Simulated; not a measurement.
# Pr2Ni2Tl3, r2SCAN: a self-consistent calculation at fixed positions

Program: an electronic-structure code (development build), plane waves with its own PAW datasets. The cell is a known structure type with other elements put in, then strained and with its atoms displaced. It was generated, and needn't be a real material.

## Input

Lengths are in Å, energies in eV and positions fractional. Keys for the starting density, mixing and convergence are left out.

```yaml
crystal:
  lattice:
    - [4.420364, -0.13765, -0.043198]
    - [2.57695, -11.928966, -0.058892]
    - [0.039718, -0.012869, -4.074364]
  atoms:
    - { symbol: Pr, position: [0.226739, 0.655336, 0.044228], spin: 2.0 }
    - { symbol: Pr, position: [0.849736, 0.375373, 0.018798], spin: 2.0 }
    - { symbol: Ni, position: [0.281266, 0.428414, 0.439814], spin: 2.0 }
    - { symbol: Ni, position: [0.71887, 0.571203, 0.503826], spin: 2.0 }
    - { symbol: Tl, position: [0.444742, 0.157924, 0.478114], spin: 0.0 }
    - { symbol: Tl, position: [0.535463, 0.863441, 0.543949], spin: 0.0 }
    - { symbol: Tl, position: [0.024356, 0.018941, 0.992102], spin: 0.0 }
kpoints:
  mp_grid: { grid: [4, 2, 5], shift: [0.5, 0.0, 0.0] }
magnetization:
  spin_polarized: true
scf:
  occupations: { method: fermi_dirac }
hamiltonian:
  pseudopotentials: { kind: paw }
  xc: r2scan
basis:
  ecutwfc: 500
```

## Result

- Free energy: -59963.9374 eV per cell, -8566.2768 eV per atom (its zero depends on the PAW datasets)
- Energy extrapolated to zero smearing: -59963.7496 eV per cell
- Valence electrons: 101
- k-points at the start of the run: 20
- Spin: collinear
- Total spin moment of the cell: about 4.9 μB

Electrons near each atom are the smooth valence density's integral over a sphere (radii in Å: Pr 1.40, Ni 1.38, Tl 1.40). The spheres may overlap, only waves up to 11 Å⁻¹ are summed, and the values aren't ionic charges. The spin moments are the program's own, from other spheres that don't overlap.

| Atom | Electrons | Spin moment, μB |
|---|---|---|
| Pr 1 | 10.39 | 2.41 |
| Pr 2 | 10.41 | 2.32 |
| Ni 3 | 17.38 | -0.30 |
| Ni 4 | 17.38 | -0.33 |
| Tl 5 | 11.21 | 0.01 |
| Tl 6 | 11.21 | 0.01 |
| Tl 7 | 11.22 | 0.00 |

Long-wave Fourier components of the smooth valence density, as its integral over the cell times exp(-iG·r), in electrons:

| h k l | d, Å | Re | Im |
|---|---|---|---|
| 0 1 0 | 11.843 | -20.1 | -1.02 |
| 0 2 0 | 5.921 | 21.9 | -0.98 |
| 1 1 0 | 4.388 | -6.44 | -5.09 |
| 1 0 0 | 4.291 | -8.76 | -4.00 |
| 0 0 1 | 4.074 | -22.9 | -6.81 |
| 1 2 0 | 3.958 | 14.1 | 3.05 |
| 0 3 0 | 3.948 | -1.78 | -3.64 |
| 0 1 1 | 3.859 | 11.1 | 8.00 |
| 0 1 -1 | 3.846 | 19.7 | -7.73 |
| 1 -1 0 | 3.755 | 6.81 | 0.95 |
| 0 2 1 | 3.365 | -7.27 | -2.73 |
| 0 2 -1 | 3.348 | -8.46 | 1.22 |
| 1 3 0 | 3.334 | 1.41 | -10.7 |
| 1 -2 0 | 3.134 | 0.14 | 1.68 |

This state isn't known to be the ground state. An open f shell has many self-consistent states, and a run often ends in a higher one.
